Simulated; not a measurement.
# SbCaO4Li2, a composed functional: a self-consistent calculation at fixed positions

Program: an electronic-structure code (development build), plane waves with its own PAW datasets. The cell is a known structure type with other elements put in, at an estimated volume. It was generated, and needn't be a real material.

## Input

Lengths are in Å, energies in eV and positions fractional. Keys for the starting density, mixing and convergence are left out.

```yaml
crystal:
  lattice:
    - [-2.602555, 2.602555, 3.344595]
    - [2.602555, -2.602555, 3.344595]
    - [2.602555, 2.602555, -3.344595]
  atoms:
    - { symbol: Sb, position: [0.0, 0.0, 0.0] }
    - { symbol: Ca, position: [0.5, 0.5, 0.0] }
    - { symbol: O, position: [0.331, 0.331, 0.378] }
    - { symbol: O, position: [0.669, 0.047, 0.0] }
    - { symbol: O, position: [0.953, 0.953, 0.622] }
    - { symbol: O, position: [0.047, 0.669, 0.0] }
    - { symbol: Li, position: [0.75, 0.25, 0.5] }
    - { symbol: Li, position: [0.25, 0.75, 0.5] }
kpoints:
  mp_grid: { grid: [5, 5, 5], shift: [0.0, 0.0, 0.0] }
magnetization:
  spin_polarized: false
scf:
  occupations: { method: fermi_dirac }
  lower_state_search: "off"
hamiltonian:
  pseudopotentials: { kind: paw }
  xc: { exchange: r2scan, correlation: pbe }
basis:
  ecutwfc: 500
```

## Result

- Free energy: -11005.8833 eV per cell, -1375.7354 eV per atom (its zero depends on the PAW datasets)
- Energy extrapolated to zero smearing: -11005.8496 eV per cell
- Valence electrons: 55
- k-points at the start of the run: 18
- Spin: not polarised

Electrons near each atom are the smooth valence density's integral over a sphere (radii in Å: Sb 1.40, Ca 1.40, O 0.95, Li 1.40). The spheres may overlap, only waves up to 11 Å⁻¹ are summed, and the values aren't ionic charges.

| Atom | Electrons |
|---|---|
| Sb 1 | 16.46 |
| Ca 2 | 8.44 |
| O 3 | 5.99 |
| O 4 | 5.99 |
| O 5 | 5.99 |
| O 6 | 5.99 |
| Li 7 | 3.43 |
| Li 8 | 3.43 |

Long-wave Fourier components of the smooth valence density, as its integral over the cell times exp(-iG·r), in electrons:

| h k l | d, Å | Re | Im |
|---|---|---|---|
| 0 1 0 | 4.108 | 8.75 | 0.00 |
| 0 1 -1 | 4.108 | 8.75 | 0.00 |
| 1 0 0 | 4.108 | 8.75 | 0.00 |
| 1 0 -1 | 4.108 | 8.75 | 0.00 |
| 0 0 1 | 3.681 | 15.3 | 0.00 |
| 1 -1 0 | 3.681 | 15.3 | 0.00 |
| 1 1 -1 | 3.345 | 7.44 | 0.00 |
| 1 -1 1 | 2.603 | 4.26 | 0.00 |
| 1 -1 -1 | 2.603 | 4.26 | 0.00 |
| 0 2 -1 | 2.475 | 15.1 | -13.4 |
| 1 1 0 | 2.475 | 15.1 | 13.4 |
| 1 1 -2 | 2.475 | 15.1 | 13.4 |
| 2 0 -1 | 2.475 | 15.1 | -13.4 |
| 0 1 1 | 2.199 | 0.16 | 7.04 |

This state isn't known to be the ground state.
